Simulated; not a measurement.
# Pt3Ge3Sm3, PBE: a self-consistent calculation at fixed positions

Program: an electronic-structure code (development build), plane waves with its own PAW datasets. The cell is a known structure type with other elements put in, at an estimated volume. It was generated, and needn't be a real material.

## Input

Lengths are in Å, energies in eV and positions fractional. Keys for the starting density, mixing and convergence are left out.

```yaml
crystal:
  lattice:
    - [3.62854125, 6.28481709, 0.0]
    - [-3.62854125, 6.28481709, 0.0]
    - [0.0, 0.0, 3.75359692]
  atoms:
    - { symbol: Pt, position: [0.0, 0.0, 0.5] }
    - { symbol: Ge, position: [0.245, 0.755, 0.0] }
    - { symbol: Ge, position: [0.755, 0.0, 0.0] }
    - { symbol: Ge, position: [0.0, 0.245, 0.0] }
    - { symbol: Sm, position: [0.585, 0.415, 0.5] }
    - { symbol: Sm, position: [0.415, 0.0, 0.5] }
    - { symbol: Sm, position: [0.0, 0.585, 0.5] }
    - { symbol: Pt, position: [0.3333, 0.3334, 0.0] }
    - { symbol: Pt, position: [0.6667, 0.6666, 0.0] }
kpoints:
  mp_grid: { grid: [3, 3, 5], shift: [0.0, 0.0, 0.0] }
magnetization:
  spin_polarized: true
scf:
  occupations: { method: fermi_dirac }
hamiltonian:
  pseudopotentials: { kind: paw }
  xc: pbe
basis:
  ecutwfc: 420
```

## Result

- Free energy: -75195.1810 eV per cell, -8355.0201 eV per atom (its zero depends on the PAW datasets)
- Energy extrapolated to zero smearing: -75194.8080 eV per cell
- Valence electrons: 144
- k-points at the start of the run: 12
- Spin: collinear
- Total spin moment of the cell: about 16.6 μB

Electrons near each atom are the smooth valence density's integral over a sphere (radii in Å: Pt 1.40, Ge 1.40, Sm 1.40). The spheres may overlap, only waves up to 11 Å⁻¹ are summed, and the values aren't ionic charges. The spin moments are the program's own, from other spheres that don't overlap.

| Atom | Electrons | Spin moment, μB |
|---|---|---|
| Pt 1 | 17.25 | 0.00 |
| Ge 2 | 13.09 | -0.03 |
| Ge 3 | 13.09 | -0.03 |
| Ge 4 | 13.09 | -0.03 |
| Sm 5 | 13.95 | 5.41 |
| Sm 6 | 13.96 | 5.41 |
| Sm 7 | 13.95 | 5.41 |
| Pt 8 | 17.14 | -0.08 |
| Pt 9 | 17.14 | -0.08 |

Long-wave Fourier components of the smooth valence density, as the integral over the cell of the density times exp(-iG·r), in electrons:

| h k l | d, Å | Re | Im |
|---|---|---|---|
| 0 1 0 | 6.285 | 3.61 | 0.00 |
| 1 1 0 | 6.285 | 3.62 | 0.00 |
| 1 0 0 | 6.285 | 3.62 | 0.00 |
| 0 0 1 | 3.754 | 13.9 | 0.00 |
| 1 -1 0 | 3.628 | 15.2 | 1.13 |
| 1 2 0 | 3.628 | 15.2 | 1.13 |
| 2 1 0 | 3.628 | 15.2 | -1.13 |
| 0 1 1 | 3.223 | -5.84 | 0.00 |
| 0 1 -1 | 3.223 | -5.84 | 0.00 |
| 1 0 1 | 3.223 | -5.83 | 0.00 |
| 1 0 -1 | 3.223 | -5.83 | 0.00 |
| 1 1 1 | 3.223 | -5.83 | 0.00 |
| 1 1 -1 | 3.223 | -5.83 | 0.00 |
| 0 2 0 | 3.142 | 7.99 | 0.00 |

This state isn't known to be the ground state. An open f shell has many self-consistent states, and a run often ends in a higher one.
